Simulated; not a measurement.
# Hg2Ce2Cs2Se6, PBE: a self-consistent calculation at fixed positions

Program: an electronic-structure code (development build), plane waves with its own PAW datasets. The cell matches entry 4313797 of the Crystallography Open Database, at 1.022 times its volume per atom.

## Input

Lengths are in Å, energies in eV and positions fractional. Keys for the starting density, mixing and convergence are left out.

```yaml
crystal:
  lattice:
    - [4.404388, 0.0, 0.0]
    - [2.202194, -7.941479, 0.0]
    - [0.0, 0.0, -11.400695]
  atoms:
    - { symbol: Hg, position: [0.45588, 0.08824, 0.75] }
    - { symbol: Hg, position: [0.54412, 0.91176, 0.25] }
    - { symbol: Ce, position: [0.0, 0.0, 0.0] }
    - { symbol: Ce, position: [0.0, 0.0, 0.5] }
    - { symbol: Cs, position: [0.74296, 0.51408, 0.75] }
    - { symbol: Cs, position: [0.25704, 0.48592, 0.25] }
    - { symbol: Se, position: [0.37457, 0.25086, 0.94952] }
    - { symbol: Se, position: [0.62543, 0.74914, 0.44952] }
    - { symbol: Se, position: [0.62543, 0.74914, 0.05048] }
    - { symbol: Se, position: [0.37457, 0.25086, 0.55048] }
    - { symbol: Se, position: [0.06201, 0.87598, 0.75] }
    - { symbol: Se, position: [0.93799, 0.12402, 0.25] }
kpoints:
  mp_grid: { grid: [4, 3, 2], shift: [0.0, 0.5, 0.5] }
magnetization:
  spin_polarized: false
scf:
  occupations: { method: fermi_dirac, width: 0.0202 }
  lower_state_search: "off"
hamiltonian:
  pseudopotentials: { kind: paw }
  xc: pbe
basis:
  ecutwfc: 420
```

## Result

- Free energy: -84948.2643 eV per cell, -7079.0220 eV per atom (its zero depends on the PAW datasets)
- Energy extrapolated to zero smearing: -84948.2311 eV per cell
- Valence electrons: 178
- k-points at the start of the run: 7
- Spin: not polarised

Electrons near each atom are the smooth valence density's integral over a sphere (radii in Å: Hg 1.40, Ce 1.40, Cs 1.40, Se 1.40). The spheres may overlap, only waves up to 11 Å⁻¹ are summed, and the values aren't ionic charges.

| Atom | Electrons |
|---|---|
| Hg 1 | 18.61 |
| Hg 2 | 18.61 |
| Ce 3 | 9.26 |
| Ce 4 | 9.26 |
| Cs 5 | 6.70 |
| Cs 6 | 6.70 |
| Se 7 | 15.03 |
| Se 8 | 15.03 |
| Se 9 | 15.03 |
| Se 10 | 15.03 |
| Se 11 | 15.05 |
| Se 12 | 15.05 |

Long-wave Fourier components of the smooth valence density, as its integral over the cell times exp(-iG·r), in electrons:

| h k l | d, Å | Re | Im |
|---|---|---|---|
| 0 1 0 | 7.941 | 58.1 | 0.00 |
| 0 1 1 | 6.516 | 15.3 | 0.00 |
| 0 1 -1 | 6.516 | -15.3 | 0.00 |
| 0 0 2 | 5.700 | -12.0 | 0.00 |
| 0 1 2 | 4.631 | -20.7 | 0.00 |
| 0 1 -2 | 4.631 | -20.7 | 0.00 |
| 1 0 0 | 4.244 | -28.9 | 0.00 |
| 1 1 0 | 4.244 | -28.9 | 0.00 |
| 1 0 1 | 3.978 | 19.9 | 0.00 |
| 1 0 -1 | 3.978 | -19.9 | 0.00 |
| 1 1 1 | 3.978 | -19.9 | 0.00 |
| 1 1 -1 | 3.978 | 19.9 | 0.00 |
| 0 2 0 | 3.971 | -14.8 | 0.00 |
| 0 2 1 | 3.750 | 2.55 | 0.00 |

This state isn't known to be the ground state.
